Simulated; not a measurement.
# Cl2S2Ti2, a composed functional: a self-consistent calculation at fixed positions

Program: an electronic-structure code (development build), plane waves with its own PAW datasets. The cell is a known structure type with other elements put in, at an estimated volume. It was generated, and needn't be a real material.

## Input

Lengths are in Å, energies in eV and positions fractional. Keys for the starting density, mixing and convergence are left out.

```yaml
crystal:
  lattice:
    - [1.92357509, 3.33172818, 0.0]
    - [-1.92357509, 3.33172818, 0.0]
    - [0.0, -2.22115144, 9.84659716]
  atoms:
    - { symbol: Cl, position: [0.3868, 0.3868, 0.1604] }
    - { symbol: Cl, position: [0.6132, 0.6132, 0.8396] }
    - { symbol: S, position: [0.2039, 0.2039, 0.6117] }
    - { symbol: S, position: [0.7961, 0.7961, 0.3883] }
    - { symbol: Ti, position: [0.1194, 0.1194, 0.3582], spin: 1.0 }
    - { symbol: Ti, position: [0.8806, 0.8806, 0.6418], spin: -1.0 }
kpoints:
  mp_grid: { grid: [3, 3, 1], shift: [0, 0, 0] }
magnetization:
  spin_polarized: true
scf:
  occupations: { method: fermi_dirac }
hamiltonian:
  pseudopotentials: { kind: paw }
  xc:
    exchange: pbe
    correlation: pbe
    exx: { coeff: 0.257, omega: 0.175 }
total_charge: 2
basis:
  ecutwfc: 420
```

## Result

The hybrid ran on the mesh above. Its free energy and density were then corrected to a 5×5×2 mesh, by adding the change that a PBE run showed between the two meshes.

- Free energy: -8981.7698 eV per cell, -1496.9616 eV per atom (its zero depends on the PAW datasets)
- Valence electrons: 48
- k-points at the start of the run: 4
- Spin: collinear
- Total spin moment of the cell: about 0.2 μB

Electrons near each atom are the smooth valence density's integral over a sphere (radii in Å: Cl 1.28, S 1.32, Ti 1.40). The spheres may overlap, only waves up to 11 Å⁻¹ are summed, and the values aren't ionic charges. The spin moments are the program's own, from other spheres that don't overlap.

| Atom | Electrons | Spin moment, μB |
|---|---|---|
| Cl 1 | 5.85 | -0.02 |
| Cl 2 | 5.85 | -0.02 |
| S 3 | 5.62 | -0.01 |
| S 4 | 5.62 | -0.01 |
| Ti 5 | 10.87 | 0.07 |
| Ti 6 | 10.87 | 0.07 |

Long-wave Fourier components of the smooth valence density, as its integral over the cell times exp(-iG·r), in electrons:

| h k l | d, Å | Re | Im |
|---|---|---|---|
| 0 0 1 | 9.847 | -15.3 | 0.00 |
| 0 0 2 | 4.923 | -7.00 | 0.00 |
| 0 1 0 | 3.311 | 7.07 | 0.00 |
| 1 1 -1 | 3.311 | 7.08 | 0.00 |
| 1 0 0 | 3.311 | 7.07 | 0.00 |
| 0 0 3 | 3.282 | 8.82 | 0.00 |
| 0 1 -1 | 3.250 | -2.79 | 0.00 |
| 1 1 0 | 3.250 | -2.79 | 0.00 |
| 1 0 -1 | 3.250 | -2.79 | 0.00 |
| 1 1 -2 | 3.037 | -18.7 | 0.00 |
| 0 1 1 | 3.037 | -18.7 | 0.00 |
| 1 0 1 | 3.037 | -18.7 | 0.00 |
| 0 1 -2 | 2.902 | -0.33 | 0.00 |
| 1 0 -2 | 2.902 | -0.33 | 0.00 |

This state isn't known to be the ground state.
